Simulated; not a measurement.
# NiAs2F2Eu3O3, revPBE: a self-consistent calculation at fixed positions

Program: an electronic-structure code (development build), plane waves with its own PAW datasets. The cell is a stack of two films. It was generated, and needn't be a real material.

## Input

Lengths are in Å, energies in eV and positions fractional. Keys for the starting density, mixing and convergence are left out.

```yaml
crystal:
  lattice:
    - [3.452314, 0.054533, 0.055065]
    - [0.730123, -4.793533, 0.010047]
    - [0.188363, 0.007016, 11.624227]
  atoms:
    - { symbol: Ni, position: [0.517917, 0.83206, 0.196619] }
    - { symbol: As, position: [0.763926, 0.341274, 0.302115] }
    - { symbol: As, position: [0.282552, 0.333758, 0.076753] }
    - { symbol: F, position: [0.875316, 0.090584, 0.144229] }
    - { symbol: F, position: [0.131966, 0.581587, 0.246608] }
    - { symbol: Eu, position: [0.782394, 0.115447, 0.517175] }
    - { symbol: Eu, position: [0.275837, 0.624151, 0.704281] }
    - { symbol: Eu, position: [0.772751, 0.121468, 0.895607] }
    - { symbol: O, position: [0.280863, 0.629557, 0.520187] }
    - { symbol: O, position: [0.785729, 0.115269, 0.701419] }
    - { symbol: O, position: [0.282844, 0.62345, 0.884601] }
kpoints:
  mp_grid: { grid: [5, 4, 2], shift: [0.0, 0.0, 0.5] }
magnetization:
  spin_polarized: false
scf:
  occupations: { method: fermi_dirac }
  lower_state_search: "off"
hamiltonian:
  pseudopotentials: { kind: paw }
  xc: revpbe
basis:
  ecutwfc: 420
```

## Result

- Free energy: -45191.0124 eV per cell, -4108.2739 eV per atom (its zero depends on the PAW datasets)
- Energy extrapolated to zero smearing: -45189.8370 eV per cell
- Valence electrons: 131
- k-points at the start of the run: 20
- Spin: not polarised

Electrons near each atom are the smooth valence density's integral over a sphere (radii in Å: Ni 1.38, As 1.40, F 0.96, Eu 1.40, O 0.95). The spheres may overlap, only waves up to 11 Å⁻¹ are summed, and the values aren't ionic charges.

| Atom | Electrons |
|---|---|
| Ni 1 | 17.40 |
| As 2 | 14.00 |
| As 3 | 13.92 |
| F 4 | 6.73 |
| F 5 | 6.75 |
| Eu 6 | 14.88 |
| Eu 7 | 15.04 |
| Eu 8 | 14.83 |
| O 9 | 5.53 |
| O 10 | 5.64 |
| O 11 | 5.56 |

Long-wave Fourier components of the smooth valence density, as its integral over the cell times exp(-iG·r), in electrons:

| h k l | d, Å | Re | Im |
|---|---|---|---|
| 0 0 1 | 11.620 | 7.32 | -12.0 |
| 0 0 2 | 5.810 | -16.7 | -15.7 |
| 0 1 0 | 4.804 | 0.90 | -12.1 |
| 0 1 -1 | 4.441 | 5.52 | -6.55 |
| 0 1 1 | 4.439 | -0.89 | -2.85 |
| 0 0 3 | 3.873 | -17.6 | 16.3 |
| 0 1 -2 | 3.703 | 1.27 | -17.2 |
| 0 1 2 | 3.702 | 18.8 | -22.3 |
| 1 0 0 | 3.420 | -6.64 | 7.25 |
| 1 0 1 | 3.309 | 2.44 | -2.75 |
| 1 0 -1 | 3.253 | -12.3 | -15.3 |
| 0 1 -3 | 3.016 | -14.7 | -15.7 |
| 0 1 3 | 3.015 | -29.1 | -2.69 |
| 1 0 2 | 2.989 | -10.1 | 6.95 |

This state isn't known to be the ground state.
